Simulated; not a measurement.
# Bi2Cs2Y2Se6, r2SCAN: a self-consistent calculation at fixed positions

Program: an electronic-structure code (development build), plane waves with its own PAW datasets. The cell is a slab in vacuum. It was generated, and needn't be a real material.

## Input

Lengths are in Å, energies in eV and positions fractional. Keys for the starting density, mixing and convergence are left out.

```yaml
crystal:
  lattice:
    - [8.266565, 0.0, 0.0]
    - [0.003248, 11.091721, 0.0]
    - [0.0, 0.0, 15.825975]
  atoms:
    - { symbol: Bi, position: [0.197746, 0.738337, 0.225742] }
    - { symbol: Bi, position: [0.038336, 0.237549, 0.244345] }
    - { symbol: Cs, position: [0.543117, 0.747579, 0.037691] }
    - { symbol: Cs, position: [0.565038, 0.236389, 0.164921] }
    - { symbol: "Y", position: [0.053369, 0.005456, 0.101278] }
    - { symbol: "Y", position: [0.058999, 0.492464, 0.096494] }
    - { symbol: Se, position: [0.335874, 0.962895, 0.19891] }
    - { symbol: Se, position: [0.774464, 0.453421, 0.01087] }
    - { symbol: Se, position: [0.759864, 0.033627, 0.014403] }
    - { symbol: Se, position: [0.354778, 0.543898, 0.212005] }
    - { symbol: Se, position: [0.953663, 0.761226, 0.129829] }
    - { symbol: Se, position: [0.165609, 0.253917, 0.082333] }
kpoints:
  mp_grid: { grid: [2, 2, 1], shift: [0.0, 0.0, 0.0] }
magnetization:
  spin_polarized: false
scf:
  occupations: { method: cold, width: 0.1887 }
  lower_state_search: "off"
hamiltonian:
  pseudopotentials: { kind: paw }
  xc: r2scan
basis:
  ecutwfc: 500
```

## Result

- Free energy: -76790.5443 eV per cell, -6399.2120 eV per atom (its zero depends on the PAW datasets)
- Energy extrapolated to zero smearing: -76790.5637 eV per cell
- Valence electrons: 166
- k-points at the start of the run: 4
- Spin: not polarised

Electrons near each atom are the smooth valence density's integral over a sphere (radii in Å: Bi 1.40, Cs 1.40, Y 1.40, Se 1.40). The spheres may overlap, only waves up to 11 Å⁻¹ are summed, and the values aren't ionic charges.

| Atom | Electrons |
|---|---|
| Bi 1 | 12.87 |
| Bi 2 | 12.74 |
| Cs 3 | 6.68 |
| Cs 4 | 6.68 |
| Y 5 | 8.70 |
| Y 6 | 8.69 |
| Se 7 | 14.97 |
| Se 8 | 14.89 |
| Se 9 | 14.89 |
| Se 10 | 15.02 |
| Se 11 | 15.09 |
| Se 12 | 15.01 |

Long-wave Fourier components of the smooth valence density, as its integral over the cell times exp(-iG·r), in electrons:

| h k l | d, Å | Re | Im |
|---|---|---|---|
| 0 0 1 | 15.826 | 97.3 | -103 |
| 0 1 0 | 11.092 | 1.91 | -1.00 |
| 0 1 1 | 9.083 | 6.95 | -5.81 |
| 0 1 -1 | 9.083 | -3.11 | -2.45 |
| 1 0 0 | 8.267 | 29.6 | -20.6 |
| 0 0 2 | 7.913 | -5.94 | -81.6 |
| 1 0 1 | 7.327 | -20.8 | -6.53 |
| 1 0 -1 | 7.327 | 61.1 | 29.2 |
| 1 1 0 | 6.629 | 7.26 | -6.77 |
| 1 -1 0 | 6.627 | -4.89 | 8.89 |
| 0 1 2 | 6.442 | 4.10 | -16.3 |
| 0 1 -2 | 6.442 | -4.01 | -8.38 |
| 1 1 1 | 6.114 | -6.73 | -12.1 |
| 1 1 -1 | 6.114 | -3.24 | 7.72 |

This state isn't known to be the ground state.
